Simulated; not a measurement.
# O6La2In2, a composed functional: a self-consistent calculation at fixed positions

Program: an electronic-structure code (development build), plane waves with its own PAW datasets. The cell is a known structure type with other elements put in, at an estimated volume. It was generated, and needn't be a real material.

## Input

Lengths are in Å, energies in eV and positions fractional. Keys for the starting density, mixing and convergence are left out.

```yaml
crystal:
  lattice:
    - [2.811653, 1.623313, 4.562523]
    - [-2.811653, 1.623313, 4.562523]
    - [0.0, -3.246616, 4.562523]
  atoms:
    - { symbol: O, position: [0.7943, 0.7057, 0.25] }
    - { symbol: O, position: [0.25, 0.7943, 0.7057] }
    - { symbol: O, position: [0.7057, 0.25, 0.7943] }
    - { symbol: O, position: [0.2057, 0.2943, 0.75] }
    - { symbol: O, position: [0.75, 0.2057, 0.2943] }
    - { symbol: O, position: [0.2943, 0.75, 0.2057] }
    - { symbol: La, position: [0.25, 0.25, 0.25] }
    - { symbol: La, position: [0.75, 0.75, 0.75] }
    - { symbol: In, position: [0.0, 0.0, 0.0] }
    - { symbol: In, position: [0.5, 0.5, 0.5] }
kpoints:
  mp_grid: { grid: [4, 4, 4], shift: [0.5, 0.5, 0.5] }
magnetization:
  spin_polarized: false
scf:
  occupations: { method: fermi_dirac, width: 0.0593 }
  lower_state_search: "off"
hamiltonian:
  pseudopotentials: { kind: paw }
  xc: { exchange: { pbe: 0.26, rpbe: 0.74 }, correlation: pbesol }
basis:
  ecutwfc: 420
```

## Result

- Free energy: -27188.8529 eV per cell, -2718.8853 eV per atom (its zero depends on the PAW datasets)
- Energy extrapolated to zero smearing: -27188.8529 eV per cell
- Valence electrons: 84
- k-points at the start of the run: 10
- Spin: not polarised

Electrons near each atom are the smooth valence density's integral over a sphere (radii in Å: O 0.95, La 1.40, In 1.40). The spheres may overlap, only waves up to 11 Å⁻¹ are summed, and the values aren't ionic charges.

| Atom | Electrons |
|---|---|
| O 1 | 5.80 |
| O 2 | 5.80 |
| O 3 | 5.80 |
| O 4 | 5.80 |
| O 5 | 5.80 |
| O 6 | 5.80 |
| La 7 | 8.12 |
| La 8 | 8.12 |
| In 9 | 12.60 |
| In 10 | 12.60 |

Long-wave Fourier components of the smooth valence density, as the integral over the cell of the density times exp(-iG·r), in electrons:

| h k l | d, Å | Re | Im |
|---|---|---|---|
| 1 0 1 | 3.968 | 16.3 | 0.00 |
| 0 1 1 | 3.968 | 16.3 | 0.00 |
| 1 1 0 | 3.968 | 16.3 | 0.00 |
| 0 1 -1 | 2.812 | 12.0 | 0.00 |
| 1 0 -1 | 2.812 | 12.0 | 0.00 |
| 1 -1 0 | 2.812 | 12.0 | 0.00 |
| 1 1 2 | 2.800 | 13.3 | 0.00 |
| 1 2 1 | 2.800 | 13.3 | 0.00 |
| 2 1 1 | 2.800 | 13.3 | 0.00 |
| 0 2 1 | 2.394 | -8.27 | 0.00 |
| 1 0 2 | 2.394 | -8.27 | 0.00 |
| 2 0 1 | 2.394 | 8.27 | 0.00 |
| 2 1 0 | 2.394 | -8.27 | 0.00 |
| 0 1 2 | 2.394 | 8.27 | 0.00 |

This state isn't known to be the ground state.
